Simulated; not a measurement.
# Zr8As16, r2SCAN: a self-consistent calculation at fixed positions

Program: an electronic-structure code (development build), plane waves with its own PAW datasets. The cell is strained, with displaced atoms. It was generated, and needn't be a real material.

## Input

Lengths are in Å, energies in eV and positions fractional. Keys for the starting density, mixing and convergence are left out.

```yaml
crystal:
  lattice:
    - [6.823008, -0.013581, 0.0866]
    - [0.028947, 8.96299, 3.642459]
    - [0.093947, -0.081076, 7.483311]
  atoms:
    - { symbol: Zr, position: [0.209379, 0.839557, 0.198049] }
    - { symbol: Zr, position: [0.20739, 0.820447, 0.722915] }
    - { symbol: Zr, position: [0.801681, 0.144584, 0.30488] }
    - { symbol: Zr, position: [0.782785, 0.17554, 0.799769] }
    - { symbol: Zr, position: [0.71964, 0.656122, 0.2793] }
    - { symbol: Zr, position: [0.727358, 0.652502, 0.804365] }
    - { symbol: Zr, position: [0.287042, 0.329059, 0.200722] }
    - { symbol: Zr, position: [0.256047, 0.349946, 0.693693] }
    - { symbol: As, position: [0.059465, 0.158209, 0.038849] }
    - { symbol: As, position: [0.08006, 0.160568, 0.532803] }
    - { symbol: As, position: [0.925924, 0.859431, 0.438313] }
    - { symbol: As, position: [0.909469, 0.85177, 0.958836] }
    - { symbol: As, position: [0.582788, 0.347992, 0.447978] }
    - { symbol: As, position: [0.58356, 0.35397, 0.955596] }
    - { symbol: As, position: [0.405752, 0.635678, 0.045816] }
    - { symbol: As, position: [0.427478, 0.649398, 0.550388] }
    - { symbol: As, position: [0.121944, 0.505373, 0.355166] }
    - { symbol: As, position: [0.114908, 0.528577, 0.881674] }
    - { symbol: As, position: [0.85416, 0.457618, 0.125305] }
    - { symbol: As, position: [0.880296, 0.450651, 0.643882] }
    - { symbol: As, position: [0.617774, 0.946155, 0.155793] }
    - { symbol: As, position: [0.619343, 0.964824, 0.636154] }
    - { symbol: As, position: [0.403965, 0.043612, 0.338188] }
    - { symbol: As, position: [0.381895, 0.02466, 0.863175] }
kpoints:
  mp_grid: { grid: [3, 2, 3], shift: [0.5, 0.0, 0.5] }
magnetization:
  spin_polarized: false
scf:
  occupations: { method: fermi_dirac }
  lower_state_search: "off"
hamiltonian:
  pseudopotentials: { kind: paw }
  xc: r2scan
basis:
  ecutwfc: 500
```

## Result

- Free energy: -111413.5577 eV per cell, -4642.2316 eV per atom (its zero depends on the PAW datasets)
- Energy extrapolated to zero smearing: -111413.5089 eV per cell
- Valence electrons: 336
- k-points at the start of the run: 10
- Spin: not polarised

Electrons near each atom are the smooth valence density's integral over a sphere (radii in Å: Zr 1.40, As 1.40). The spheres may overlap, only waves up to 11 Å⁻¹ are summed, and the values aren't ionic charges.

| Atom | Electrons |
|---|---|
| Zr 1 | 9.97 |
| Zr 2 | 9.96 |
| Zr 3 | 10.14 |
| Zr 4 | 10.07 |
| Zr 5 | 10.00 |
| Zr 6 | 10.03 |
| Zr 7 | 10.15 |
| Zr 8 | 10.03 |
| As 9 | 14.33 |
| As 10 | 14.26 |
| As 11 | 14.27 |
| As 12 | 14.28 |
| As 13 | 14.18 |
| As 14 | 14.28 |
| As 15 | 14.25 |
| As 16 | 14.17 |
| As 17 | 14.27 |
| As 18 | 14.36 |
| As 19 | 14.35 |
| As 20 | 14.31 |
| As 21 | 14.31 |
| As 22 | 14.18 |
| As 23 | 14.29 |
| As 24 | 14.18 |

Long-wave Fourier components of the smooth valence density, as the integral over the cell of the density times exp(-iG·r), in electrons:

| h k l | d, Å | Re | Im |
|---|---|---|---|
| 0 1 0 | 9.002 | -4.05 | -5.24 |
| 0 0 1 | 6.962 | 6.35 | -5.30 |
| 0 1 1 | 6.855 | -5.03 | 0.39 |
| 1 0 0 | 6.821 | 2.65 | 5.05 |
| 1 -1 0 | 5.446 | -11.9 | 8.41 |
| 1 1 0 | 5.427 | -11.2 | -2.54 |
| 1 0 1 | 4.934 | 2.57 | 2.86 |
| 1 1 1 | 4.889 | 6.00 | 0.56 |
| 1 0 -1 | 4.813 | 0.86 | -2.67 |
| 1 -1 -1 | 4.784 | -1.86 | 0.84 |
| 0 1 -1 | 4.731 | -2.58 | 9.79 |
| 0 2 1 | 4.632 | 3.53 | -4.27 |
| 0 2 0 | 4.501 | 28.9 | 10.5 |
| 1 -1 1 | 3.922 | -2.17 | -12.2 |

This state isn't known to be the ground state.
